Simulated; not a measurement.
# O4Na4Cu3, a composed functional: a self-consistent calculation at fixed positions

Program: an electronic-structure code (development build), plane waves with its own PAW datasets. The cell is a crystal's, with a point defect. It was generated, and needn't be a real material.

## Input

Lengths are in Å, energies in eV and positions fractional. Keys for the starting density, mixing and convergence are left out.

```yaml
crystal:
  lattice:
    - [0.00306, -0.001232, 4.756826]
    - [4.513095, -4.517335, 2.382488]
    - [4.511803, 4.519102, -2.376677]
  atoms:
    - { symbol: O, position: [0.745425, 0.181914, 0.171674] }
    - { symbol: O, position: [0.052935, 0.165573, 0.804292] }
    - { symbol: O, position: [0.736829, 0.826901, 0.813384] }
    - { symbol: O, position: [0.417794, 0.825293, 0.180427] }
    - { symbol: Na, position: [0.308326, 0.169128, 0.203306] }
    - { symbol: Na, position: [0.553277, 0.170412, 0.819849] }
    - { symbol: Na, position: [0.222974, 0.819766, 0.81399] }
    - { symbol: Na, position: [0.948292, 0.813784, 0.177746] }
    - { symbol: Cu, position: [0.886009, 0.208476, 0.503419] }
    - { symbol: Cu, position: [0.919629, 0.490122, 0.789034] }
    - { symbol: Cu, position: [0.608181, 0.770443, 0.511156] }
kpoints:
  mp_grid: { grid: [4, 3, 3], shift: [0.5, 0.0, 0.5] }
magnetization:
  spin_polarized: false
scf:
  occupations: { method: gaussian, width: 0.079 }
  lower_state_search: "off"
hamiltonian:
  pseudopotentials: { kind: paw }
  xc: { exchange: { b88: 0.54, slater: 0.46 }, correlation: pbe }
total_charge: 1
basis:
  ecutwfc: 420
```

## Result

- Free energy: -27876.4088 eV per cell, -2534.2190 eV per atom (its zero depends on the PAW datasets)
- Energy extrapolated to zero smearing: -27876.3846 eV per cell
- Valence electrons: 116
- k-points at the start of the run: 18
- Spin: not polarised

Electrons near each atom are the smooth valence density's integral over a sphere (radii in Å: O 0.95, Na 1.40, Cu 1.40). The spheres may overlap, only waves up to 11 Å⁻¹ are summed, and the values aren't ionic charges.

| Atom | Electrons |
|---|---|
| O 1 | 5.39 |
| O 2 | 5.48 |
| O 3 | 5.48 |
| O 4 | 5.39 |
| Na 5 | 8.42 |
| Na 6 | 8.48 |
| Na 7 | 8.45 |
| Na 8 | 8.39 |
| Cu 9 | 18.38 |
| Cu 10 | 18.28 |
| Cu 11 | 18.33 |

Long-wave Fourier components of the smooth valence density, as its integral over the cell times exp(-iG·r), in electrons:

| h k l | d, Å | Re | Im |
|---|---|---|---|
| 0 0 1 | 6.386 | -8.97 | 18.9 |
| 0 1 0 | 6.384 | 14.4 | 0.00 |
| 0 1 -1 | 4.518 | -0.96 | 15.5 |
| 0 1 1 | 4.512 | -1.30 | -14.7 |
| 1 1 0 | 4.210 | -11.7 | -23.5 |
| 1 1 -1 | 4.210 | -14.4 | 31.3 |
| 1 0 0 | 4.208 | 12.2 | 25.7 |
| 1 0 -1 | 4.206 | 12.6 | -31.8 |
| 0 0 2 | 3.193 | -15.0 | 3.97 |
| 0 2 0 | 3.192 | -39.5 | -3.14 |
| 1 2 -1 | 3.080 | 6.58 | 13.1 |
| 1 2 0 | 3.080 | 16.0 | -9.80 |
| 1 1 1 | 3.080 | 6.03 | 11.0 |
| 1 0 1 | 3.080 | -5.75 | -6.02 |

This state isn't known to be the ground state.
